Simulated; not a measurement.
# Cd6Sb2Cl5, r2SCAN: a self-consistent calculation at fixed positions

Program: an electronic-structure code (development build), plane waves with its own PAW datasets. The cell is a crystal's, with a point defect. It was generated, and needn't be a real material.

## Input

Lengths are in Å, energies in eV and positions fractional. Keys for the starting density, mixing and convergence are left out.

```yaml
crystal:
  lattice:
    - [4.046525, 6.676339, -0.059122]
    - [-3.823384, 6.547508, 0.018785]
    - [-0.072804, -0.021763, 7.179358]
  atoms:
    - { symbol: Cd, position: [0.988493, 0.017351, 0.514222] }
    - { symbol: Cd, position: [0.502862, 0.51309, 0.993281] }
    - { symbol: Cd, position: [0.005954, 0.495196, 0.00342] }
    - { symbol: Cd, position: [0.510256, 0.006765, 0.99632] }
    - { symbol: Cd, position: [0.330422, 0.328154, 0.485895] }
    - { symbol: Cd, position: [0.678869, 0.656249, 0.504334] }
    - { symbol: Sb, position: [0.343201, 0.310308, 0.831926] }
    - { symbol: Sb, position: [0.656494, 0.672972, 0.146414] }
    - { symbol: Cl, position: [0.153805, 0.162336, 0.328808] }
    - { symbol: Cl, position: [0.678675, 0.160243, 0.335464] }
    - { symbol: Cl, position: [0.159984, 0.658134, 0.320254] }
    - { symbol: Cl, position: [0.837255, 0.845838, 0.671028] }
    - { symbol: Cl, position: [0.321966, 0.83628, 0.634002] }
kpoints:
  mp_grid: { grid: [3, 3, 3], shift: [0.0, 0.5, 0.0] }
magnetization:
  spin_polarized: false
scf:
  occupations: { method: cold, width: 0.0444 }
  lower_state_search: "off"
hamiltonian:
  pseudopotentials: { kind: paw }
  xc: r2scan
basis:
  ecutwfc: 500
```

## Result

- Free energy: -68030.8381 eV per cell, -5233.1414 eV per atom (its zero depends on the PAW datasets)
- Energy extrapolated to zero smearing: -68030.8376 eV per cell
- Valence electrons: 185
- k-points at the start of the run: 14
- Spin: not polarised

Electrons near each atom are the smooth valence density's integral over a sphere (radii in Å: Cd 1.40, Sb 1.40, Cl 1.28). The spheres may overlap, only waves up to 11 Å⁻¹ are summed, and the values aren't ionic charges.

| Atom | Electrons |
|---|---|
| Cd 1 | 18.76 |
| Cd 2 | 18.91 |
| Cd 3 | 18.72 |
| Cd 4 | 19.02 |
| Cd 5 | 18.79 |
| Cd 6 | 18.71 |
| Sb 7 | 13.56 |
| Sb 8 | 13.60 |
| Cl 9 | 6.27 |
| Cl 10 | 6.25 |
| Cl 11 | 6.24 |
| Cl 12 | 6.27 |
| Cl 13 | 6.27 |

Long-wave Fourier components of the smooth valence density, as its integral over the cell times exp(-iG·r), in electrons:

| h k l | d, Å | Re | Im |
|---|---|---|---|
| 0 0 1 | 7.178 | -0.99 | -3.99 |
| 1 0 0 | 6.860 | -26.9 | -2.39 |
| 0 1 0 | 6.663 | -20.1 | 1.87 |
| 1 1 0 | 6.609 | -28.8 | 4.02 |
| 1 0 -1 | 5.010 | -37.6 | 5.46 |
| 0 1 1 | 4.918 | -21.4 | 6.10 |
| 1 0 1 | 4.910 | -16.1 | 0.19 |
| 1 1 -1 | 4.876 | -12.8 | -0.70 |
| 0 1 -1 | 4.850 | -31.9 | -4.01 |
| 1 1 1 | 4.849 | -37.2 | -2.69 |
| 1 -1 0 | 3.933 | 47.2 | 2.24 |
| 2 1 0 | 3.900 | 38.1 | 1.61 |
| 1 2 0 | 3.791 | 47.1 | 7.31 |
| 0 0 2 | 3.589 | 70.7 | 2.23 |

This state isn't known to be the ground state.
